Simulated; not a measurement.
# Sr2Si2, LDA: a self-consistent calculation at fixed positions

Program: an electronic-structure code (development build), plane waves with its own PAW datasets. The cell is disordered. It was generated, and needn't be a real material.

## Input

Lengths are in Å, energies in eV and positions fractional. Keys for the starting density, mixing and convergence are left out.

```yaml
crystal:
  lattice:
    - [5.532188, -0.543974, -0.340485]
    - [0.421305, 5.402963, 0.240841]
    - [-0.557518, 1.274722, 3.799068]
  atoms:
    - { symbol: Sr, position: [0.152845, 0.371947, 0.494837] }
    - { symbol: Sr, position: [0.785119, 0.949188, 0.983718] }
    - { symbol: Si, position: [0.704887, 0.543724, 0.645911] }
    - { symbol: Si, position: [0.566996, 0.343344, 0.18989] }
kpoints:
  mp_grid: { grid: [4, 4, 5], shift: [0.5, 0.0, 0.5] }
magnetization:
  spin_polarized: false
scf:
  occupations: { method: fermi_dirac }
  lower_state_search: "off"
hamiltonian:
  pseudopotentials: { kind: paw }
  xc: lda
basis:
  ecutwfc: 420
```

## Result

- Free energy: -8106.3755 eV per cell, -2026.5939 eV per atom (its zero depends on the PAW datasets)
- Energy extrapolated to zero smearing: -8106.3334 eV per cell
- Valence electrons: 28
- k-points at the start of the run: 40
- Spin: not polarised

Electrons near each atom are the smooth valence density's integral over a sphere (radii in Å: Sr 1.40, Si 1.40). The spheres may overlap, only waves up to 11 Å⁻¹ are summed, and the values aren't ionic charges.

| Atom | Electrons |
|---|---|
| Sr 1 | 8.15 |
| Sr 2 | 8.20 |
| Si 3 | 3.44 |
| Si 4 | 3.40 |

Long-wave Fourier components of the smooth valence density, as its integral over the cell times exp(-iG·r), in electrons:

| h k l | d, Å | Re | Im |
|---|---|---|---|
| 1 0 0 | 5.417 | 2.53 | 5.11 |
| 0 1 0 | 5.083 | -2.23 | -4.44 |
| 1 1 0 | 3.822 | -4.93 | 5.99 |
| 0 0 1 | 3.695 | -0.53 | 0.15 |
| 0 1 1 | 3.656 | 7.78 | 5.12 |
| 1 -1 0 | 3.600 | 5.04 | 7.41 |
| 1 0 -1 | 3.446 | -0.86 | 7.72 |
| 1 -1 -1 | 3.331 | 1.90 | -1.01 |
| 1 1 1 | 2.798 | 4.74 | 3.72 |
| 1 0 1 | 2.768 | -2.49 | 7.71 |
| 2 0 0 | 2.708 | -5.36 | -2.74 |
| 0 1 -1 | 2.590 | 7.35 | 3.41 |
| 0 2 1 | 2.550 | 3.31 | -0.34 |
| 0 2 0 | 2.542 | 2.92 | 6.26 |

This state isn't known to be the ground state.
